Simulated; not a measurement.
# Ge2Cr4O8, PBE +U: a self-consistent calculation at fixed positions

Program: an electronic-structure code (development build), plane waves with its own PAW datasets. The cell is a known structure type with other elements put in, at an estimated volume. It was generated, and needn't be a real material.

## Input

Lengths are in Å, energies in eV and positions fractional. Keys for the starting density, mixing and convergence are left out.

```yaml
crystal:
  lattice:
    - [0.0, 4.19818163, 4.19818163]
    - [4.19818163, 0.0, 4.19818163]
    - [4.19818163, 4.19818163, 0.0]
  atoms:
    - { symbol: Ge, position: [0.125, 0.125, 0.125], spin: 0.0 }
    - { symbol: Ge, position: [0.875, 0.875, 0.875], spin: 0.0 }
    - { symbol: Cr, position: [0.5, 0.5, 0.5], spin: 3.0 }
    - { symbol: Cr, position: [0.0, 0.5, 0.5], spin: -3.0 }
    - { symbol: Cr, position: [0.5, 0.5, 0.0], spin: 3.0 }
    - { symbol: Cr, position: [0.5, 0.0, 0.5], spin: -3.0 }
    - { symbol: O, position: [0.26116, 0.26116, 0.26116], spin: 0.0 }
    - { symbol: O, position: [0.28348, 0.73884, 0.73884], spin: 0.0 }
    - { symbol: O, position: [0.26116, 0.26116, 0.71652], spin: 0.0 }
    - { symbol: O, position: [0.73884, 0.28348, 0.73884], spin: 0.0 }
    - { symbol: O, position: [0.71652, 0.26116, 0.26116], spin: 0.0 }
    - { symbol: O, position: [0.73884, 0.73884, 0.73884], spin: 0.0 }
    - { symbol: O, position: [0.26116, 0.71652, 0.26116], spin: 0.0 }
    - { symbol: O, position: [0.73884, 0.73884, 0.28348], spin: 0.0 }
kpoints:
  mp_grid: { grid: [4, 4, 4], shift: [0.0, 0.0, 0.0] }
magnetization:
  spin_polarized: true
scf:
  occupations: { method: fermi_dirac }
hamiltonian:
  pseudopotentials: { kind: paw }
  xc: pbe
  hubbard:
    projectors: all-electron-ortho-atomic
    sites: [{ species: Cr, l: d, u_eff: 3.29 }]
basis:
  ecutwfc: 420
```

## Result

- Free energy: -26634.6508 eV per cell, -1902.4751 eV per atom (its zero depends on the PAW datasets)
- Energy extrapolated to zero smearing: -26634.6355 eV per cell
- Valence electrons: 132
- k-points at the start of the run: 18
- Spin: collinear
- Total spin moment of the cell: about 0.0 μB

Electrons near each atom are the smooth valence density's integral over a sphere (radii in Å: Ge 1.40, Cr 1.40, O 0.95). The spheres may overlap, only waves up to 11 Å⁻¹ are summed, and the values aren't ionic charges. The spin moments are the program's own, from other spheres that don't overlap.

| Atom | Electrons | Spin moment, μB |
|---|---|---|
| Ge 1 | 13.37 | 0.00 |
| Ge 2 | 13.37 | 0.00 |
| Cr 3 | 13.95 | 2.54 |
| Cr 4 | 13.95 | -2.54 |
| Cr 5 | 13.95 | 2.54 |
| Cr 6 | 13.95 | -2.54 |
| O 7 | 5.77 | 0.00 |
| O 8 | 5.77 | 0.00 |
| O 9 | 5.77 | 0.00 |
| O 10 | 5.77 | 0.00 |
| O 11 | 5.77 | 0.00 |
| O 12 | 5.77 | 0.00 |
| O 13 | 5.77 | 0.00 |
| O 14 | 5.77 | 0.00 |

Long-wave Fourier components of the smooth valence density, as its integral over the cell times exp(-iG·r), in electrons:

| h k l | d, Å | Re | Im |
|---|---|---|---|
| 0 0 1 | 4.848 | -11.2 | 0.00 |
| 0 1 0 | 4.848 | -11.2 | 0.00 |
| 1 0 0 | 4.848 | -11.2 | 0.00 |
| 1 1 1 | 4.848 | 11.2 | 0.00 |
| 0 1 -1 | 2.969 | 19.7 | 0.00 |
| 1 0 -1 | 2.969 | 19.7 | 0.00 |
| 1 1 2 | 2.969 | -19.7 | 0.00 |
| 1 2 1 | 2.969 | -19.7 | 0.00 |
| 1 -1 0 | 2.969 | 19.7 | 0.00 |
| 2 1 1 | 2.969 | -19.7 | 0.00 |
| 0 1 2 | 2.532 | -27.7 | 0.00 |
| 0 2 1 | 2.532 | -27.7 | 0.00 |
| 1 0 2 | 2.532 | -27.7 | 0.00 |
| 1 1 -1 | 2.532 | 27.7 | 0.00 |

This state isn't known to be the ground state.
